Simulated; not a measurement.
# Tm2Pd4Si4, r2SCAN: a self-consistent calculation at fixed positions

Program: an electronic-structure code (development build), plane waves with its own PAW datasets. The cell is a known structure type with other elements put in, at an estimated volume. It was generated, and needn't be a real material.

## Input

Lengths are in Å, energies in eV and positions fractional. Keys for the starting density, mixing and convergence are left out.

```yaml
crystal:
  lattice:
    - [0.0, 4.026898, 0.0]
    - [4.026898, 0.0, 0.0]
    - [4.026898, 4.026898, -9.607934]
  symmetry: { detect: false, time_reversal: true }
  atoms:
    - { symbol: Tm, position: [0.0, 0.0, 0.0], spin: 2.0 }
    - { symbol: Tm, position: [0.0, 0.0, 0.5], spin: 2.0 }
    - { symbol: Pd, position: [0.75, 0.25, 0.25], spin: 1.0 }
    - { symbol: Pd, position: [0.75, 0.25, 0.75], spin: 1.0 }
    - { symbol: Pd, position: [0.25, 0.75, 0.25], spin: 1.0 }
    - { symbol: Pd, position: [0.25, 0.75, 0.75], spin: 1.0 }
    - { symbol: Si, position: [0.375, 0.375, 0.125] }
    - { symbol: Si, position: [0.375, 0.375, 0.625] }
    - { symbol: Si, position: [0.625, 0.625, 0.375] }
    - { symbol: Si, position: [0.625, 0.625, 0.875] }
kpoints:
  mp_grid: { grid: [5, 5, 2], shift: [0.0, 0.0, 0.0] }
magnetization:
  spin_polarized: true
scf:
  occupations: { method: fermi_dirac }
hamiltonian:
  pseudopotentials: { kind: paw }
  xc: r2scan
basis:
  ecutwfc: 500
```

## Result

- Free energy: -56353.3892 eV per cell, -5635.3389 eV per atom (its zero depends on the PAW datasets)
- Energy extrapolated to zero smearing: -56353.2561 eV per cell
- Valence electrons: 134
- k-points at the start of the run: 26
- Spin: collinear
- Total spin moment of the cell: about 3.3 μB

Electrons near each atom are the smooth valence density's integral over a sphere (radii in Å: Tm 1.40, Pd 1.40, Si 1.40). The spheres may overlap, only waves up to 11 Å⁻¹ are summed, and the values aren't ionic charges. The spin moments are the program's own, from other spheres that don't overlap.

| Atom | Electrons | Spin moment, μB |
|---|---|---|
| Tm 1 | 20.78 | 1.66 |
| Tm 2 | 20.78 | 1.66 |
| Pd 3 | 17.88 | 0.00 |
| Pd 4 | 17.88 | 0.00 |
| Pd 5 | 17.88 | 0.00 |
| Pd 6 | 17.88 | 0.00 |
| Si 7 | 4.05 | 0.00 |
| Si 8 | 4.05 | 0.00 |
| Si 9 | 4.05 | 0.00 |
| Si 10 | 4.05 | 0.00 |

Long-wave Fourier components of the smooth valence density, as its integral over the cell times exp(-iG·r), in electrons:

| h k l | d, Å | Re | Im |
|---|---|---|---|
| 0 0 2 | 4.804 | -21.5 | 0.00 |
| 0 1 0 | 3.714 | 30.0 | 0.00 |
| 0 1 2 | 3.714 | 29.9 | 0.00 |
| 1 0 0 | 3.714 | 29.9 | 0.00 |
| 1 0 2 | 3.714 | 29.9 | 0.00 |
| 1 1 2 | 2.847 | -10.7 | 0.00 |
| 1 -1 0 | 2.847 | -10.7 | 0.00 |
| 0 1 4 | 2.507 | 29.4 | 0.00 |
| 0 1 -2 | 2.507 | 29.4 | 0.00 |
| 1 0 4 | 2.507 | 29.4 | 0.00 |
| 1 0 -2 | 2.507 | 29.4 | 0.00 |
| 1 1 0 | 2.450 | 65.9 | 0.00 |
| 1 1 4 | 2.450 | 65.9 | 0.00 |
| 1 -1 2 | 2.450 | 65.9 | 0.00 |

This state isn't known to be the ground state. An open f shell has many self-consistent states, and a run often ends in a higher one.
